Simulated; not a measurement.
# NdYb2K, HSE06: a self-consistent calculation at fixed positions

Program: an electronic-structure code (development build), plane waves with its own PAW datasets. The cell is a known structure type with other elements put in, at an estimated volume. It was generated, and needn't be a real material.

## Input

Lengths are in Å, energies in eV and positions fractional. Keys for the starting density, mixing and convergence are left out.

```yaml
crystal:
  lattice:
    - [2.1813145, 3.77814362, 0.0]
    - [-2.1813145, 3.77814362, 0.0]
    - [0.0, -2.51876275, 7.76257845]
  atoms:
    - { symbol: Nd, position: [0.0, 0.0, 0.0], spin: 3.0 }
    - { symbol: Yb, position: [0.26155, 0.26155, 0.78465], spin: 1.0 }
    - { symbol: Yb, position: [0.73845, 0.73845, 0.21535], spin: 1.0 }
    - { symbol: K, position: [0.5, 0.5, 0.5], spin: 0.0 }
kpoints:
  mp_grid: { grid: [3, 3, 1], shift: [0, 0, 0] }
magnetization:
  spin_polarized: true
scf:
  occupations: { method: fermi_dirac }
hamiltonian:
  pseudopotentials: { kind: paw }
  xc: hse06
basis:
  ecutwfc: 420
```

## Result

The hybrid ran on the mesh above. Its free energy and density were then corrected to a 5×5×3 mesh, by adding the change that a PBE run showed between the two meshes.

- Free energy: -36456.7478 eV per cell, -9114.1869 eV per atom (its zero depends on the PAW datasets)
- Valence electrons: 71
- k-points at the start of the run: 4
- Spin: collinear
- Total spin moment of the cell: about 2.7 μB

Electrons near each atom are the smooth valence density's integral over a sphere (radii in Å: Nd 1.40, Yb 1.40, K 1.40). The spheres may overlap, only waves up to 11 Å⁻¹ are summed, and the values aren't ionic charges. The spin moments are the program's own, from other spheres that don't overlap.

| Atom | Electrons | Spin moment, μB |
|---|---|---|
| Nd 1 | 11.69 | 3.25 |
| Yb 2 | 22.20 | 0.05 |
| Yb 3 | 22.20 | 0.05 |
| K 4 | 7.93 | -0.01 |

Long-wave Fourier components of the smooth valence density, as its integral over the cell times exp(-iG·r), in electrons:

| h k l | d, Å | Re | Im |
|---|---|---|---|
| 0 0 1 | 7.763 | 14.0 | 0.00 |
| 0 0 2 | 3.881 | -19.4 | 0.00 |
| 1 0 0 | 3.729 | -0.46 | 0.00 |
| 1 1 -1 | 3.729 | -0.46 | 0.00 |
| 0 1 0 | 3.729 | -0.46 | 0.00 |
| 1 0 -1 | 3.594 | -22.1 | 0.00 |
| 1 1 0 | 3.594 | -22.1 | 0.00 |
| 0 1 -1 | 3.594 | -22.1 | 0.00 |
| 1 0 1 | 3.169 | 44.4 | 0.00 |
| 1 1 -2 | 3.169 | 44.4 | 0.00 |
| 0 1 1 | 3.169 | 44.4 | 0.00 |
| 1 0 -2 | 2.934 | -10.3 | 0.00 |
| 1 1 1 | 2.934 | -10.3 | 0.00 |
| 0 1 -2 | 2.934 | -10.3 | 0.00 |

A later search on this cell and these settings reached a lower state, so the state above isn't the ground state. A hybrid can settle in a wrong state on a partly filled d or f shell, so these values are doubtful.
